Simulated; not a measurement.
# Si4Lu2Pt4, a composed functional: a self-consistent calculation at fixed positions

Program: an electronic-structure code (development build), plane waves with its own PAW datasets. The cell is a slab in vacuum. It was generated, and needn't be a real material.

## Input

Lengths are in Å, energies in eV and positions fractional. Keys for the starting density, mixing and convergence are left out.

```yaml
crystal:
  lattice:
    - [4.081835, 0.0, 0.0]
    - [-0.126412, 4.409224, 0.0]
    - [0.0, 0.0, 21.713987]
  atoms:
    - { symbol: Si, position: [0.873222, 0.876192, 0.206323] }
    - { symbol: Si, position: [0.411842, 0.273854, 0.43753] }
    - { symbol: Si, position: [0.855334, 0.840101, 0.071959] }
    - { symbol: Si, position: [0.41465, 0.384354, 0.31494] }
    - { symbol: Lu, position: [0.323334, 0.281139, 0.147446] }
    - { symbol: Lu, position: [0.895248, 0.824165, 0.373348] }
    - { symbol: Pt, position: [0.782226, 0.322258, 0.033106] }
    - { symbol: Pt, position: [0.397964, 0.808784, 0.245582] }
    - { symbol: Pt, position: [0.370712, 0.723679, 0.028622] }
    - { symbol: Pt, position: [0.911498, 0.368508, 0.256787] }
kpoints:
  mp_grid: { grid: [5, 4, 1], shift: [0.0, 0.0, 0.0] }
magnetization:
  spin_polarized: false
scf:
  occupations: { method: fermi_dirac, width: 0.0218 }
  lower_state_search: "off"
hamiltonian:
  pseudopotentials: { kind: paw }
  xc: { exchange: b88, correlation: lyp }
basis:
  ecutwfc: 420
```

## Result

- Free energy: -82268.7757 eV per cell, -8226.8776 eV per atom (its zero depends on the PAW datasets)
- Energy extrapolated to zero smearing: -82268.7701 eV per cell
- Valence electrons: 138
- k-points at the start of the run: 11
- Spin: not polarised

Electrons near each atom are the smooth valence density's integral over a sphere (radii in Å: Si 1.40, Lu 1.40, Pt 1.40). The spheres may overlap, only waves up to 11 Å⁻¹ are summed, and the values aren't ionic charges.

| Atom | Electrons |
|---|---|
| Si 1 | 4.23 |
| Si 2 | 2.87 |
| Si 3 | 4.01 |
| Si 4 | 3.65 |
| Lu 5 | 22.77 |
| Lu 6 | 22.67 |
| Pt 7 | 17.10 |
| Pt 8 | 17.46 |
| Pt 9 | 17.16 |
| Pt 10 | 17.32 |

Long-wave Fourier components of the smooth valence density, as its integral over the cell times exp(-iG·r), in electrons:

| h k l | d, Å | Re | Im |
|---|---|---|---|
| 0 0 1 | 21.714 | 31.6 | -90.4 |
| 0 0 2 | 10.857 | -10.4 | -11.1 |
| 0 0 3 | 7.238 | 23.4 | -12.1 |
| 0 0 4 | 5.428 | 12.4 | -11.8 |
| 0 1 0 | 4.409 | -6.93 | 1.84 |
| 0 0 5 | 4.343 | 26.4 | -18.3 |
| 0 1 1 | 4.321 | -14.2 | -15.5 |
| 0 1 -1 | 4.321 | -13.7 | -20.2 |
| 0 1 2 | 4.085 | -32.6 | 14.8 |
| 0 1 -2 | 4.085 | 28.4 | -8.76 |
| 1 0 0 | 4.080 | 0.03 | -2.29 |
| 1 0 1 | 4.010 | -24.5 | -16.4 |
| 1 0 -1 | 4.010 | -14.9 | -9.88 |
| 1 0 2 | 3.819 | -29.4 | 31.3 |

This state isn't known to be the ground state.
